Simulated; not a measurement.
# Ir2Yb2In3Al, PBE: a self-consistent calculation at fixed positions

Program: an electronic-structure code (development build), plane waves with its own PAW datasets. The cell is a crystal's, with a point defect. It was generated, and needn't be a real material.

## Input

Lengths are in Å, energies in eV and positions fractional. Keys for the starting density, mixing and convergence are left out.

```yaml
crystal:
  lattice:
    - [4.411268, -0.063718, 0.047716]
    - [2.28205, -5.03662, 0.069778]
    - [-0.083994, 0.0674, -7.752984]
  atoms:
    - { symbol: Ir, position: [0.795389, 0.436197, 0.756461] }
    - { symbol: Ir, position: [0.211662, 0.553209, 0.251833] }
    - { symbol: Yb, position: [0.035973, 0.883776, 0.760461] }
    - { symbol: Yb, position: [0.978878, 0.10369, 0.235966] }
    - { symbol: In, position: [0.34921, 0.299614, 0.954814] }
    - { symbol: Al, position: [0.652068, 0.70697, 0.444644] }
    - { symbol: In, position: [0.643015, 0.726177, 0.057983] }
    - { symbol: In, position: [0.359224, 0.299043, 0.546458] }
kpoints:
  mp_grid: { grid: [5, 4, 3], shift: [0.5, 0.5, 0.5] }
magnetization:
  spin_polarized: false
scf:
  occupations: { method: fermi_dirac }
  lower_state_search: "off"
hamiltonian:
  pseudopotentials: { kind: paw }
  xc: pbe
basis:
  ecutwfc: 420
```

## Result

- Free energy: -68795.2970 eV per cell, -8599.4121 eV per atom (its zero depends on the PAW datasets)
- Energy extrapolated to zero smearing: -68795.1418 eV per cell
- Valence electrons: 124
- k-points at the start of the run: 30
- Spin: not polarised

Electrons near each atom are the smooth valence density's integral over a sphere (radii in Å: Ir 1.40, Yb 1.40, In 1.40, Al 1.40). The spheres may overlap, only waves up to 11 Å⁻¹ are summed, and the values aren't ionic charges.

| Atom | Electrons |
|---|---|
| Ir 1 | 16.02 |
| Ir 2 | 16.09 |
| Yb 3 | 22.07 |
| Yb 4 | 22.08 |
| In 5 | 11.69 |
| Al 6 | 1.98 |
| In 7 | 11.66 |
| In 8 | 11.61 |

Long-wave Fourier components of the smooth valence density, as its integral over the cell times exp(-iG·r), in electrons:

| h k l | d, Å | Re | Im |
|---|---|---|---|
| 0 0 1 | 7.751 | 12.7 | 1.72 |
| 0 1 0 | 5.003 | -2.99 | -7.55 |
| 0 1 -1 | 4.237 | 7.11 | 8.92 |
| 0 1 1 | 4.170 | -5.30 | 5.56 |
| 1 1 0 | 4.079 | 17.9 | 7.43 |
| 1 0 0 | 3.991 | 25.8 | -8.41 |
| 0 0 2 | 3.875 | -38.5 | -5.06 |
| 1 1 -1 | 3.650 | -2.08 | -6.35 |
| 1 1 1 | 3.571 | -3.91 | -6.46 |
| 1 0 -1 | 3.567 | 8.15 | 6.52 |
| 1 0 1 | 3.531 | -10.7 | 5.13 |
| 0 1 -2 | 3.090 | -12.9 | -5.70 |
| 0 1 2 | 3.038 | -9.56 | -7.65 |
| 1 1 -2 | 2.848 | -35.2 | 3.37 |

This state isn't known to be the ground state.
